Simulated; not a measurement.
# Ag4Zn2Si2S8, PBE: a self-consistent calculation at fixed positions

Program: an electronic-structure code (development build), plane waves with its own PAW datasets. The cell is a known structure type with other elements put in, at an estimated volume. It was generated, and needn't be a real material.

## Input

Lengths are in Å, energies in eV and positions fractional. Keys for the starting density, mixing and convergence are left out.

```yaml
crystal:
  lattice:
    - [7.786682, 0.0, 0.0]
    - [0.0, 6.700667, 0.0]
    - [0.0, 0.0, 6.427724]
  atoms:
    - { symbol: Ag, position: [0.24741, 0.17426, 0.33723] }
    - { symbol: Ag, position: [0.25259, 0.82574, 0.83723] }
    - { symbol: Ag, position: [0.75259, 0.17426, 0.33723] }
    - { symbol: Ag, position: [0.74741, 0.82574, 0.83723] }
    - { symbol: Zn, position: [0.0, 0.34747, 0.84124] }
    - { symbol: Zn, position: [0.5, 0.65253, 0.34124] }
    - { symbol: Si, position: [0.0, 0.6743, 0.3451] }
    - { symbol: Si, position: [0.5, 0.3257, 0.8451] }
    - { symbol: S, position: [0.0, 0.3611, 0.4632] }
    - { symbol: S, position: [0.5, 0.6389, 0.9632] }
    - { symbol: S, position: [0.0, 0.6784, 0.9961] }
    - { symbol: S, position: [0.5, 0.3216, 0.4961] }
    - { symbol: S, position: [0.26269, 0.1724, 0.9589] }
    - { symbol: S, position: [0.23731, 0.8276, 0.4589] }
    - { symbol: S, position: [0.73731, 0.1724, 0.9589] }
    - { symbol: S, position: [0.76269, 0.8276, 0.4589] }
kpoints:
  mp_grid: { grid: [3, 3, 3], shift: [0.0, 0.0, 0.5] }
magnetization:
  spin_polarized: false
scf:
  occupations: { method: gaussian, width: 0.0139 }
  lower_state_search: "off"
hamiltonian:
  pseudopotentials: { kind: paw }
  xc: pbe
basis:
  ecutwfc: 420
```

## Result

- Free energy: -45495.1295 eV per cell, -2843.4456 eV per atom (its zero depends on the PAW datasets)
- Energy extrapolated to zero smearing: -45495.1295 eV per cell
- Valence electrons: 156
- k-points at the start of the run: 8
- Spin: not polarised

Electrons near each atom are the smooth valence density's integral over a sphere (radii in Å: Ag 1.40, Zn 1.40, Si 1.40, S 1.32). The spheres may overlap, only waves up to 11 Å⁻¹ are summed, and the values aren't ionic charges.

| Atom | Electrons |
|---|---|
| Ag 1 | 18.23 |
| Ag 2 | 18.23 |
| Ag 3 | 18.23 |
| Ag 4 | 18.23 |
| Zn 5 | 11.14 |
| Zn 6 | 11.14 |
| Si 7 | 3.58 |
| Si 8 | 3.58 |
| S 9 | 5.48 |
| S 10 | 5.48 |
| S 11 | 5.48 |
| S 12 | 5.48 |
| S 13 | 5.45 |
| S 14 | 5.45 |
| S 15 | 5.45 |
| S 16 | 5.45 |

Long-wave Fourier components of the smooth valence density, as the integral over the cell of the density times exp(-iG·r), in electrons:

| h k l | d, Å | Re | Im |
|---|---|---|---|
| 0 1 0 | 6.701 | 14.9 | 0.00 |
| 1 1 0 | 5.079 | 0.00 | -11.0 |
| 1 -1 0 | 5.079 | 0.00 | 11.0 |
| 1 0 1 | 4.957 | 6.75 | 10.2 |
| 1 0 -1 | 4.957 | 6.75 | -10.2 |
| 0 1 1 | 4.639 | -28.7 | 17.7 |
| 0 1 -1 | 4.639 | 28.7 | 17.7 |
| 1 1 1 | 3.985 | -4.40 | -7.33 |
| 1 1 -1 | 3.985 | -4.40 | 7.33 |
| 1 -1 1 | 3.985 | -4.40 | -7.33 |
| 1 -1 -1 | 3.985 | -4.40 | 7.33 |
| 2 0 0 | 3.893 | -36.7 | 0.00 |
| 2 1 0 | 3.366 | -48.9 | 0.00 |
| 2 -1 0 | 3.366 | -48.9 | 0.00 |

This state isn't known to be the ground state.
